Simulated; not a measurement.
# SnSe2, ωPBEh: a self-consistent calculation at fixed positions

Program: an electronic-structure code (development build), plane waves with its own PAW datasets. The cell matches entry 1548806 of the Crystallography Open Database, at 1.040 times its volume per atom.

## Input

Lengths are in Å, energies in eV and positions fractional. Keys for the starting density, mixing and convergence are left out.

```yaml
crystal:
  lattice:
    - [3.857236, 0.0, 0.0]
    - [-1.928618, 3.340466, 0.0]
    - [0.0, 0.0, 6.208864]
  atoms:
    - { symbol: Sn, position: [0.0, 0.0, 0.0] }
    - { symbol: Se, position: [0.3333, 0.6667, 0.249] }
    - { symbol: Se, position: [0.6667, 0.3333, 0.751] }
kpoints:
  mp_grid: { grid: [3, 3, 2], shift: [0, 0, 0] }
magnetization:
  spin_polarized: false
scf:
  occupations: { method: gaussian, width: 0.0267 }
hamiltonian:
  pseudopotentials: { kind: paw }
  xc: wpbeh
basis:
  ecutwfc: 420
```

## Result

The hybrid ran on the mesh above. Its free energy and density were then corrected to a 5×5×3 mesh, by adding the change that a PBE run showed between the two meshes.

- Free energy: -16966.7144 eV per cell, -5655.5715 eV per atom (its zero depends on the PAW datasets)
- Valence electrons: 46
- k-points at the start of the run: 8
- Spin: not polarised

Electrons near each atom are the smooth valence density's integral over a sphere (radii in Å: Sn 1.40, Se 1.40). The spheres may overlap, only waves up to 11 Å⁻¹ are summed, and the values aren't ionic charges.

| Atom | Electrons |
|---|---|
| Sn 1 | 12.16 |
| Se 2 | 15.02 |
| Se 3 | 15.02 |

Long-wave Fourier components of the smooth valence density, as its integral over the cell times exp(-iG·r), in electrons:

| h k l | d, Å | Re | Im |
|---|---|---|---|
| 0 0 1 | 6.209 | 12.1 | 0.00 |
| 0 1 0 | 3.341 | -2.83 | 0.00 |
| 1 0 0 | 3.341 | -2.83 | 0.00 |
| 1 -1 0 | 3.341 | -2.84 | 0.00 |
| 0 0 2 | 3.104 | -13.8 | 0.00 |
| 0 1 1 | 2.942 | 26.5 | 0.00 |
| 0 1 -1 | 2.942 | -10.8 | 0.00 |
| 1 0 1 | 2.942 | -10.8 | 0.00 |
| 1 0 -1 | 2.942 | 26.5 | 0.00 |
| 1 -1 1 | 2.942 | 26.5 | 0.00 |
| 1 -1 -1 | 2.942 | -10.8 | 0.00 |
| 0 1 2 | 2.274 | 15.2 | 0.00 |
| 0 1 -2 | 2.274 | 14.6 | 0.00 |
| 1 0 2 | 2.274 | 14.6 | 0.00 |

This state isn't known to be the ground state.
